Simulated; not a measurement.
# N2Nb2Cr2, PBE: a self-consistent calculation at fixed positions

Program: an electronic-structure code (development build), plane waves with its own PAW datasets. The cell matches entry 1528599 of the Crystallography Open Database, at 1.033 times its volume per atom.

## Input

Lengths are in Å, energies in eV and positions fractional. Keys for the starting density, mixing and convergence are left out.

```yaml
crystal:
  lattice:
    - [3.070024, 0.0, 0.0]
    - [0.0, 3.070024, 0.0]
    - [0.0, 0.0, 7.471368]
  atoms:
    - { symbol: "N", position: [0.0, 0.5, 0.35] }
    - { symbol: "N", position: [0.5, 0.0, 0.65] }
    - { symbol: Nb, position: [0.0, 0.5, 0.669], spin: 1, spin_axis: [-0.16709, -0.90771, 0.3849] }
    - { symbol: Nb, position: [0.5, 0.0, 0.331], spin: 1, spin_axis: [-0.54821, 0.57341, 0.60882] }
    - { symbol: Cr, position: [0.0, 0.5, 0.088], spin: 3, spin_axis: [-0.35886, 0.13271, 0.92391] }
    - { symbol: Cr, position: [0.5, 0.0, 0.912], spin: 3, spin_axis: [0.58157, -0.26923, -0.76765] }
kpoints:
  mp_grid: { grid: [6, 6, 3], shift: [0.5, 0.5, 0.0] }
magnetization:
  noncollinear: true
  spin_orbit: false
scf:
  occupations: { method: fermi_dirac, width: 0.0405 }
hamiltonian:
  pseudopotentials: { kind: paw }
  xc: pbe
basis:
  ecutwfc: 420
```

## Result

- Free energy: -16632.4435 eV per cell, -2772.0739 eV per atom (its zero depends on the PAW datasets)
- Energy extrapolated to zero smearing: -16632.4365 eV per cell
- Valence electrons: 64
- k-points at the start of the run: 18
- Spin: spinor wavefunctions, with every site's spin moment under 0.01 μB

Electrons near each atom are the smooth valence density's integral over a sphere (radii in Å: N 1.02, Nb 1.40, Cr 1.40). The spheres may overlap, only waves up to 11 Å⁻¹ are summed, and the values aren't ionic charges.

| Atom | Electrons |
|---|---|
| N 1 | 5.09 |
| N 2 | 5.09 |
| Nb 3 | 11.63 |
| Nb 4 | 11.63 |
| Cr 5 | 13.82 |
| Cr 6 | 13.82 |

Long-wave Fourier components of the smooth valence density, as its integral over the cell times exp(-iG·r), in electrons:

| h k l | d, Å | Re | Im |
|---|---|---|---|
| 0 0 1 | 7.471 | 5.49 | 0.00 |
| 0 0 2 | 3.736 | -1.58 | 0.00 |
| 0 1 1 | 2.840 | 0.00 | 3.57 |
| 0 1 -1 | 2.840 | 0.00 | -3.57 |
| 1 0 1 | 2.840 | 0.00 | -3.57 |
| 1 0 -1 | 2.840 | 0.00 | 3.57 |
| 0 0 3 | 2.490 | 14.6 | 0.00 |
| 0 1 2 | 2.372 | 0.00 | 17.2 |
| 0 1 -2 | 2.372 | 0.00 | -17.2 |
| 1 0 2 | 2.372 | 0.00 | -17.2 |
| 1 0 -2 | 2.372 | 0.00 | 17.2 |
| 1 1 0 | 2.171 | -27.6 | 0.00 |
| 1 -1 0 | 2.171 | -27.6 | 0.00 |
| 1 1 1 | 2.085 | -5.11 | 0.00 |

This state isn't known to be the ground state.
